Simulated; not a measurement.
# Se4SnCdCu2, PBE: a self-consistent calculation at fixed positions

Program: an electronic-structure code (development build), plane waves with its own PAW datasets. The cell is strained, with displaced atoms. It was generated, and needn't be a real material.

## Input

Lengths are in Å, energies in eV and positions fractional. Keys for the starting density, mixing and convergence are left out.

```yaml
crystal:
  lattice:
    - [-0.178091, 5.745292, -0.117776]
    - [5.611462, -0.178091, -0.001799]
    - [2.718444, 2.898717, -5.846856]
  atoms:
    - { symbol: Se, position: [0.368355, 0.402285, 0.758861] }
    - { symbol: Se, position: [0.660568, 0.162995, 0.262502] }
    - { symbol: Se, position: [0.887555, 0.838207, 0.716976] }
    - { symbol: Se, position: [0.126107, 0.65786, 0.257679] }
    - { symbol: Sn, position: [0.51333, 0.47933, 0.044356] }
    - { symbol: Cd, position: [0.003567, 0.040204, 0.024642] }
    - { symbol: Cu, position: [0.789389, 0.248221, 0.465696] }
    - { symbol: Cu, position: [0.23211, 0.730013, 0.52177] }
kpoints:
  mp_grid: { grid: [4, 4, 3], shift: [0.5, 0.0, 0.0] }
magnetization:
  spin_polarized: false
scf:
  occupations: { method: fermi_dirac }
  lower_state_search: "off"
hamiltonian:
  pseudopotentials: { kind: paw }
  xc: pbe
basis:
  ecutwfc: 420
```

## Result

- Free energy: -49405.0933 eV per cell, -6175.6367 eV per atom (its zero depends on the PAW datasets)
- Energy extrapolated to zero smearing: -49405.0847 eV per cell
- Valence electrons: 136
- k-points at the start of the run: 24
- Spin: not polarised

Electrons near each atom are the smooth valence density's integral over a sphere (radii in Å: Se 1.40, Sn 1.40, Cd 1.40, Cu 1.40). The spheres may overlap, only waves up to 11 Å⁻¹ are summed, and the values aren't ionic charges.

| Atom | Electrons |
|---|---|
| Se 1 | 15.20 |
| Se 2 | 15.63 |
| Se 3 | 15.27 |
| Se 4 | 15.18 |
| Sn 5 | 12.45 |
| Cd 6 | 19.05 |
| Cu 7 | 18.82 |
| Cu 8 | 18.77 |

Long-wave Fourier components of the smooth valence density, as its integral over the cell times exp(-iG·r), in electrons:

| h k l | d, Å | Re | Im |
|---|---|---|---|
| 0 0 1 | 5.784 | -9.75 | -7.40 |
| 1 0 1 | 5.222 | 6.94 | -3.36 |
| 1 0 0 | 5.056 | 15.6 | 0.74 |
| 0 1 1 | 5.048 | -5.44 | -11.8 |
| 0 1 0 | 5.038 | -0.86 | -2.25 |
| 1 -1 0 | 4.139 | -7.51 | 1.92 |
| 1 1 1 | 3.887 | -9.72 | -21.8 |
| 1 -1 1 | 3.410 | 51.2 | 40.7 |
| 1 -1 -1 | 3.323 | 51.9 | -43.2 |
| 1 1 2 | 3.271 | 42.5 | -50.8 |
| 1 0 2 | 3.261 | 2.30 | -3.97 |
| 1 1 0 | 3.184 | 58.0 | 40.1 |
| 0 1 2 | 3.180 | 21.9 | -7.94 |
| 0 1 -1 | 3.173 | 14.2 | -3.52 |

This state isn't known to be the ground state.
